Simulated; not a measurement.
# Si4N6Na2, r2SCAN: a self-consistent calculation at fixed positions

Program: an electronic-structure code (development build), plane waves with its own PAW datasets. The cell is strained, with displaced atoms. It was generated, and needn't be a real material.

## Input

Lengths are in Å, energies in eV and positions fractional. Keys for the starting density, mixing and convergence are left out.

```yaml
crystal:
  lattice:
    - [4.873461, 2.812168, -0.071551]
    - [4.863893, -2.795704, -0.001191]
    - [0.037477, 0.062381, -4.91085]
  atoms:
    - { symbol: Si, position: [0.042169, 0.30722, 0.004877] }
    - { symbol: Si, position: [0.968942, 0.737369, 0.482358] }
    - { symbol: Si, position: [0.670422, 0.00754, 0.031323] }
    - { symbol: Si, position: [0.340659, 0.030051, 0.476126] }
    - { symbol: "N", position: [0.080686, 0.391329, 0.621646] }
    - { symbol: "N", position: [0.935482, 0.641336, 0.125756] }
    - { symbol: "N", position: [0.581396, 0.889216, 0.643334] }
    - { symbol: "N", position: [0.387635, 0.069443, 0.107222] }
    - { symbol: "N", position: [0.177268, 0.830461, 0.513015] }
    - { symbol: "N", position: [0.838465, 0.162517, 0.013558] }
    - { symbol: Na, position: [0.355914, 0.638788, 7.9e-05] }
    - { symbol: Na, position: [0.659962, 0.325886, 0.514192] }
kpoints:
  mp_grid: { grid: [4, 4, 4], shift: [0.0, 0.5, 0.5] }
magnetization:
  spin_polarized: false
scf:
  occupations: { method: methfessel_paxton, width: 0.0384 }
  lower_state_search: "off"
hamiltonian:
  pseudopotentials: { kind: paw }
  xc: r2scan
basis:
  ecutwfc: 500
```

## Result

- Free energy: -7848.9149 eV per cell, -654.0762 eV per atom (its zero depends on the PAW datasets)
- Energy extrapolated to zero smearing: -7848.9149 eV per cell
- Valence electrons: 64
- k-points at the start of the run: 32
- Spin: not polarised

Electrons near each atom are the smooth valence density's integral over a sphere (radii in Å: Si 1.40, N 1.02, Na 1.40). The spheres may overlap, only waves up to 11 Å⁻¹ are summed, and the values aren't ionic charges.

| Atom | Electrons |
|---|---|
| Si 1 | 5.00 |
| Si 2 | 5.36 |
| Si 3 | 6.11 |
| Si 4 | 5.98 |
| N 5 | 5.03 |
| N 6 | 5.17 |
| N 7 | 5.28 |
| N 8 | 5.48 |
| N 9 | 5.31 |
| N 10 | 5.28 |
| Na 11 | 8.34 |
| Na 12 | 8.33 |

Long-wave Fourier components of the smooth valence density, as the integral over the cell of the density times exp(-iG·r), in electrons:

| h k l | d, Å | Re | Im |
|---|---|---|---|
| 0 0 1 | 4.909 | 0.51 | 0.30 |
| 1 1 0 | 4.868 | 2.91 | 0.74 |
| 1 0 0 | 4.865 | -1.68 | -1.00 |
| 0 1 0 | 4.852 | 0.68 | 0.53 |
| 1 0 1 | 3.508 | -0.88 | -4.91 |
| 1 1 1 | 3.483 | 1.68 | 1.07 |
| 0 1 -1 | 3.476 | -1.17 | 4.43 |
| 1 1 -1 | 3.431 | -2.08 | 1.02 |
| 0 1 1 | 3.426 | 0.78 | 2.63 |
| 1 0 -1 | 3.406 | 0.18 | -2.28 |
| 2 1 0 | 2.813 | -7.13 | 3.12 |
| 1 2 0 | 2.805 | -7.81 | -3.27 |
| 1 -1 0 | 2.803 | -13.7 | 0.83 |
| 2 1 1 | 2.468 | 1.34 | -2.82 |

This state isn't known to be the ground state.
